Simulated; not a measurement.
# Ti2O4, a composed functional: a self-consistent calculation at fixed positions

Program: an electronic-structure code (development build), plane waves with its own PAW datasets. The cell matches entry 1530151 of the Crystallography Open Database, at 1.000 times its volume per atom.

## Input

Lengths are in Å, energies in eV and positions fractional. Keys for the starting density, mixing and convergence are left out.

```yaml
crystal:
  lattice:
    - [-1.89, 1.89, 4.755]
    - [1.89, -1.89, 4.755]
    - [1.89, 1.89, -4.755]
  atoms:
    - { symbol: Ti, position: [0.0, 0.0, 0.0], spin: 1.0 }
    - { symbol: Ti, position: [0.75, 0.25, 0.5], spin: 1.0 }
    - { symbol: O, position: [0.1775, 0.1775, 0.0], spin: 0.0 }
    - { symbol: O, position: [0.9275, 0.4275, 0.5], spin: 0.0 }
    - { symbol: O, position: [0.5725, 0.0725, 0.5], spin: 0.0 }
    - { symbol: O, position: [0.8225, 0.8225, 0.0], spin: 0.0 }
kpoints:
  mp_grid: { grid: [3, 3, 4], shift: [0, 0, 0] }
magnetization:
  spin_polarized: true
scf:
  occupations: { method: gaussian, width: 0.0816 }
hamiltonian:
  pseudopotentials: { kind: paw }
  xc: { preset: r2scan0, exx: 0.115 }
basis:
  ecutwfc: 500
```

## Result

The hybrid ran on the mesh above. Its free energy and density were then corrected to a 5×5×7 mesh, by adding the change that an r2SCAN run showed between the two meshes.

- Free energy: -7286.0935 eV per cell, -1214.3489 eV per atom (its zero depends on the PAW datasets)
- Valence electrons: 48
- k-points at the start of the run: 14
- Spin: collinear, with every site's spin moment under 0.01 μB

Electrons near each atom are the smooth valence density's integral over a sphere (radii in Å: Ti 1.40, O 0.95). The spheres may overlap, only waves up to 11 Å⁻¹ are summed, and the values aren't ionic charges.

| Atom | Electrons |
|---|---|
| Ti 1 | 12.97 |
| Ti 2 | 12.97 |
| O 3 | 5.96 |
| O 4 | 5.96 |
| O 5 | 5.96 |
| O 6 | 5.96 |

Long-wave Fourier components of the smooth valence density, as its integral over the cell times exp(-iG·r), in electrons:

| h k l | d, Å | Re | Im |
|---|---|---|---|
| 1 0 -1 | 3.513 | 12.3 | -12.3 |
| 0 1 0 | 3.513 | 12.3 | -12.3 |
| 0 1 -1 | 3.513 | 12.3 | 12.3 |
| 1 0 0 | 3.513 | 12.3 | 12.3 |
| 2 1 -2 | 2.429 | -1.71 | -1.71 |
| 1 2 -2 | 2.429 | -1.71 | 1.71 |
| 1 2 -1 | 2.429 | -1.70 | -1.70 |
| 2 1 -1 | 2.429 | -1.70 | 1.70 |
| 2 2 -2 | 2.377 | 7.68 | 0.00 |
| 2 0 -1 | 2.330 | 2.34 | 0.00 |
| 0 2 -1 | 2.330 | 2.34 | 0.00 |
| 1 1 0 | 2.330 | 2.34 | 0.00 |
| 1 1 -2 | 2.330 | 2.34 | 0.00 |
| 1 -1 1 | 1.890 | 20.5 | 0.00 |

This state isn't known to be the ground state. A hybrid can settle in a wrong state on a partly filled d or f shell, so these values are doubtful.
